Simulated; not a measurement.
# Sn4Cu4La2, a composed functional: a self-consistent calculation at fixed positions

Program: an electronic-structure code (development build), plane waves with its own PAW datasets. The cell is disordered. It was generated, and needn't be a real material.

## Input

Lengths are in Å, energies in eV and positions fractional. Keys for the starting density, mixing and convergence are left out.

```yaml
crystal:
  lattice:
    - [5.320935, -0.808951, 0.038947]
    - [0.767423, 6.284096, 0.149733]
    - [0.630033, -0.882761, 6.833876]
  atoms:
    - { symbol: Sn, position: [0.708725, 0.078892, 0.903233] }
    - { symbol: Sn, position: [0.280103, 0.894842, 0.767919] }
    - { symbol: Cu, position: [0.240019, 0.32056, 0.448539] }
    - { symbol: Cu, position: [0.032618, 0.38822, 0.80743] }
    - { symbol: La, position: [0.453346, 0.506966, 0.066891] }
    - { symbol: La, position: [0.634298, 0.976018, 0.387042] }
    - { symbol: Sn, position: [0.103144, 0.120263, 0.118196] }
    - { symbol: Sn, position: [0.749851, 0.690062, 0.706227] }
    - { symbol: Cu, position: [0.80819, 0.445573, 0.371298] }
    - { symbol: Cu, position: [0.961344, 0.724334, 0.05486] }
kpoints:
  mp_grid: { grid: [4, 3, 3], shift: [0.5, 0.5, 0.5] }
magnetization:
  spin_polarized: false
scf:
  occupations: { method: cold, width: 0.0151 }
  lower_state_search: "off"
hamiltonian:
  pseudopotentials: { kind: paw }
  xc: { exchange: r2scan, correlation: pbe }
basis:
  ecutwfc: 500
```

## Result

- Free energy: -63200.8851 eV per cell, -6320.0885 eV per atom (its zero depends on the PAW datasets)
- Energy extrapolated to zero smearing: -63200.8848 eV per cell
- Valence electrons: 154
- k-points at the start of the run: 18
- Spin: not polarised

Electrons near each atom are the smooth valence density's integral over a sphere (radii in Å: Sn 1.40, Cu 1.40, La 1.40). The spheres may overlap, only waves up to 11 Å⁻¹ are summed, and the values aren't ionic charges.

| Atom | Electrons |
|---|---|
| Sn 1 | 12.49 |
| Sn 2 | 12.36 |
| Cu 3 | 18.35 |
| Cu 4 | 18.43 |
| La 5 | 8.29 |
| La 6 | 8.24 |
| Sn 7 | 12.48 |
| Sn 8 | 12.48 |
| Cu 9 | 18.36 |
| Cu 10 | 18.61 |

Long-wave Fourier components of the smooth valence density, as its integral over the cell times exp(-iG·r), in electrons:

| h k l | d, Å | Re | Im |
|---|---|---|---|
| 0 0 1 | 6.845 | 12.4 | 5.68 |
| 0 1 0 | 6.304 | -16.4 | -9.75 |
| 1 0 0 | 5.345 | 32.8 | 7.50 |
| 0 1 -1 | 4.859 | 26.1 | 12.1 |
| 1 0 1 | 4.467 | 20.2 | 2.98 |
| 0 1 1 | 4.443 | 4.49 | 23.6 |
| 1 -1 0 | 4.115 | 2.48 | -2.98 |
| 1 1 0 | 4.040 | -35.8 | -10.5 |
| 1 0 -1 | 3.997 | 13.9 | 1.26 |
| 1 -1 1 | 3.779 | -16.3 | -20.1 |
| 1 1 1 | 3.524 | 21.8 | 6.29 |
| 1 1 -1 | 3.436 | 10.8 | 24.5 |
| 0 0 2 | 3.422 | 3.35 | 22.8 |
| 1 -1 -1 | 3.319 | 9.94 | 10.3 |

This state isn't known to be the ground state.
